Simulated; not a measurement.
# Cs2I6Tb, PBE: a self-consistent calculation at fixed positions

Program: an electronic-structure code (development build), plane waves with its own PAW datasets. The cell is a known structure type with other elements put in, then strained and with its atoms displaced. It was generated, and needn't be a real material.

## Input

Lengths are in Å, energies in eV and positions fractional. Keys for the starting density, mixing and convergence are left out.

```yaml
crystal:
  lattice:
    - [-0.003606, 5.79557, 5.861005]
    - [5.814148, -0.123625, 5.981025]
    - [5.722537, 5.823978, -0.032014]
  atoms:
    - { symbol: Cs, position: [0.271366, 0.240698, 0.234754] }
    - { symbol: Cs, position: [0.759258, 0.79006, 0.706602] }
    - { symbol: I, position: [0.667737, 0.239402, 0.290699] }
    - { symbol: I, position: [0.319654, 0.707332, 0.227725] }
    - { symbol: I, position: [0.293568, 0.768512, 0.692479] }
    - { symbol: I, position: [0.760444, 0.22387, 0.755345] }
    - { symbol: I, position: [0.300195, 0.276046, 0.710552] }
    - { symbol: I, position: [0.721972, 0.790334, 0.30679] }
    - { symbol: Tb, position: [0.002427, 0.008171, 0.035382] }
kpoints:
  mp_grid: { grid: [3, 3, 3], shift: [0.5, 0.5, 0.0] }
magnetization:
  spin_polarized: false
scf:
  occupations: { method: fermi_dirac }
  lower_state_search: "off"
hamiltonian:
  pseudopotentials: { kind: paw }
  xc: pbe
basis:
  ecutwfc: 420
```

## Result

- Free energy: -66367.5306 eV per cell, -7374.1701 eV per atom (its zero depends on the PAW datasets)
- Energy extrapolated to zero smearing: -66367.0514 eV per cell
- Valence electrons: 139
- k-points at the start of the run: 14
- Spin: not polarised

Electrons near each atom are the smooth valence density's integral over a sphere (radii in Å: Cs 1.40, I 1.40, Tb 1.40). The spheres may overlap, only waves up to 11 Å⁻¹ are summed, and the values aren't ionic charges.

| Atom | Electrons |
|---|---|
| Cs 1 | 6.69 |
| Cs 2 | 6.69 |
| I 3 | 15.13 |
| I 4 | 15.10 |
| I 5 | 15.05 |
| I 6 | 15.09 |
| I 7 | 15.07 |
| I 8 | 15.12 |
| Tb 9 | 16.77 |

Long-wave Fourier components of the smooth valence density, as its integral over the cell times exp(-iG·r), in electrons:

| h k l | d, Å | Re | Im |
|---|---|---|---|
| 0 1 0 | 6.893 | 21.5 | -1.72 |
| 0 0 1 | 6.750 | -0.49 | -3.63 |
| 1 0 0 | 6.710 | -8.21 | 0.26 |
| 1 1 1 | 6.703 | 22.4 | -4.90 |
| 1 1 0 | 5.935 | 30.7 | 10.8 |
| 1 0 1 | 5.870 | 32.0 | 2.28 |
| 0 1 1 | 5.769 | 28.6 | -5.68 |
| 0 1 -1 | 4.228 | -3.09 | -2.43 |
| 1 2 1 | 4.168 | 1.80 | 10.1 |
| 1 -1 0 | 4.148 | 1.58 | 11.5 |
| 2 1 1 | 4.121 | -3.57 | 16.0 |
| 1 0 -1 | 4.107 | 5.14 | -8.02 |
| 1 1 2 | 4.082 | -6.55 | -20.8 |
| 1 2 0 | 3.612 | 28.7 | -1.28 |

This state isn't known to be the ground state.
